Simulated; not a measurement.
# Cd4S4O, r2SCAN: a self-consistent calculation at fixed positions

Program: an electronic-structure code (development build), plane waves with its own PAW datasets. The cell is a crystal's, with a point defect. It was generated, and needn't be a real material.

## Input

Lengths are in Å, energies in eV and positions fractional. Keys for the starting density, mixing and convergence are left out.

```yaml
crystal:
  lattice:
    - [-3.014554, 2.999406, 6.044523]
    - [2.992742, -3.024427, 6.046128]
    - [3.018284, 3.026552, -0.011708]
  atoms:
    - { symbol: Cd, position: [0.968045, 0.0128, 0.9591] }
    - { symbol: Cd, position: [0.024062, 0.508038, 0.45686] }
    - { symbol: Cd, position: [0.534107, 0.002012, 0.523842] }
    - { symbol: Cd, position: [0.481166, 0.530835, 0.037229] }
    - { symbol: S, position: [0.103052, 0.1536, 0.481339] }
    - { symbol: S, position: [0.136368, 0.65276, 0.026745] }
    - { symbol: S, position: [0.65669, 0.132725, 0.052778] }
    - { symbol: S, position: [0.64321, 0.603969, 0.537488] }
    - { symbol: O, position: [0.273219, 0.229, 0.956186] }
kpoints:
  mp_grid: { grid: [3, 3, 4], shift: [0.5, 0.5, 0.5] }
magnetization:
  spin_polarized: false
scf:
  occupations: { method: gaussian, width: 0.1199 }
  lower_state_search: "off"
hamiltonian:
  pseudopotentials: { kind: paw }
  xc: r2scan
basis:
  ecutwfc: 500
```

## Result

- Free energy: -37264.0877 eV per cell, -4140.4542 eV per atom (its zero depends on the PAW datasets)
- Energy extrapolated to zero smearing: -37264.0744 eV per cell
- Valence electrons: 110
- k-points at the start of the run: 18
- Spin: not polarised

Electrons near each atom are the smooth valence density's integral over a sphere (radii in Å: Cd 1.40, S 1.32, O 0.95). The spheres may overlap, only waves up to 11 Å⁻¹ are summed, and the values aren't ionic charges.

| Atom | Electrons |
|---|---|
| Cd 1 | 18.86 |
| Cd 2 | 18.66 |
| Cd 3 | 18.50 |
| Cd 4 | 18.68 |
| S 5 | 5.13 |
| S 6 | 5.39 |
| S 7 | 5.42 |
| S 8 | 5.26 |
| O 9 | 5.30 |

Long-wave Fourier components of the smooth valence density, as its integral over the cell times exp(-iG·r), in electrons:

| h k l | d, Å | Re | Im |
|---|---|---|---|
| 0 1 0 | 6.959 | 0.34 | -3.63 |
| 1 0 0 | 6.956 | 0.57 | -1.72 |
| 1 1 0 | 6.045 | -2.70 | 8.10 |
| 0 0 1 | 4.274 | 4.80 | -1.64 |
| 1 -1 0 | 4.254 | 3.68 | 13.2 |
| 0 1 -1 | 3.651 | -0.02 | -14.8 |
| 1 0 -1 | 3.643 | 0.36 | -5.23 |
| 1 2 0 | 3.643 | -1.11 | 10.7 |
| 2 1 0 | 3.642 | -0.13 | 7.78 |
| 1 0 1 | 3.640 | -2.24 | -4.77 |
| 0 1 1 | 3.633 | 2.79 | 9.79 |
| 1 1 -1 | 3.499 | 51.8 | 7.04 |
| 1 1 1 | 3.481 | 54.7 | 7.62 |
| 0 2 0 | 3.479 | 50.9 | -23.6 |

This state isn't known to be the ground state.
